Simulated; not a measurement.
# Si4Ni2Cu2, r2SCAN: a self-consistent calculation at fixed positions

Program: an electronic-structure code (development build), plane waves with its own PAW datasets. The cell is a known structure type with other elements put in, then strained and with its atoms displaced. It was generated, and needn't be a real material.

## Input

Lengths are in Å, energies in eV and positions fractional. Keys for the starting density, mixing and convergence are left out.

```yaml
crystal:
  lattice:
    - [3.826385, -0.005874, -0.000329]
    - [1.924889, -7.598126, 0.016378]
    - [0.000323, 0.008152, -3.7513]
  atoms:
    - { symbol: Si, position: [0.470375, 0.088622, 0.782396] }
    - { symbol: Si, position: [0.566089, 0.895975, 0.283181] }
    - { symbol: Si, position: [0.765269, 0.490448, 0.719989] }
    - { symbol: Si, position: [0.278509, 0.519417, 0.271485] }
    - { symbol: Ni, position: [0.32847, 0.371699, 0.778401] }
    - { symbol: Ni, position: [0.623379, 0.637591, 0.190374] }
    - { symbol: Cu, position: [0.058337, 0.796922, 0.71086] }
    - { symbol: Cu, position: [0.867861, 0.221042, 0.259808] }
kpoints:
  mp_grid: { grid: [5, 3, 5], shift: [0.0, 0.0, 0.0] }
magnetization:
  spin_polarized: false
scf:
  occupations: { method: gaussian, width: 0.2054 }
  lower_state_search: "off"
hamiltonian:
  pseudopotentials: { kind: paw }
  xc: r2scan
basis:
  ecutwfc: 500
```

## Result

- Free energy: -27505.4967 eV per cell, -3438.1871 eV per atom (its zero depends on the PAW datasets)
- Energy extrapolated to zero smearing: -27505.4620 eV per cell
- Valence electrons: 90
- k-points at the start of the run: 38
- Spin: not polarised

Electrons near each atom are the smooth valence density's integral over a sphere (radii in Å: Si 1.40, Ni 1.38, Cu 1.40). The spheres may overlap, only waves up to 11 Å⁻¹ are summed, and the values aren't ionic charges.

| Atom | Electrons |
|---|---|
| Si 1 | 3.50 |
| Si 2 | 3.78 |
| Si 3 | 4.25 |
| Si 4 | 4.85 |
| Ni 5 | 18.67 |
| Ni 6 | 18.91 |
| Cu 7 | 18.37 |
| Cu 8 | 18.28 |

Long-wave Fourier components of the smooth valence density, as its integral over the cell times exp(-iG·r), in electrons:

| h k l | d, Å | Re | Im |
|---|---|---|---|
| 0 1 0 | 7.595 | -15.6 | 0.65 |
| 0 2 0 | 3.798 | -26.3 | 3.28 |
| 0 0 1 | 3.751 | 2.71 | 0.32 |
| 1 1 0 | 3.713 | 14.7 | 3.53 |
| 1 0 0 | 3.708 | 4.24 | 3.71 |
| 0 1 -1 | 3.369 | 0.96 | -1.35 |
| 0 1 1 | 3.358 | -12.9 | -0.31 |
| 1 2 0 | 3.057 | 7.71 | 0.69 |
| 1 -1 0 | 3.048 | 15.7 | 2.27 |
| 0 2 -1 | 2.675 | 38.4 | -7.51 |
| 0 2 1 | 2.663 | -33.2 | -0.94 |
| 1 1 -1 | 2.640 | 36.8 | 2.17 |
| 1 0 1 | 2.639 | 25.1 | 7.68 |
| 1 1 1 | 2.638 | -44.4 | -11.4 |

This state isn't known to be the ground state.
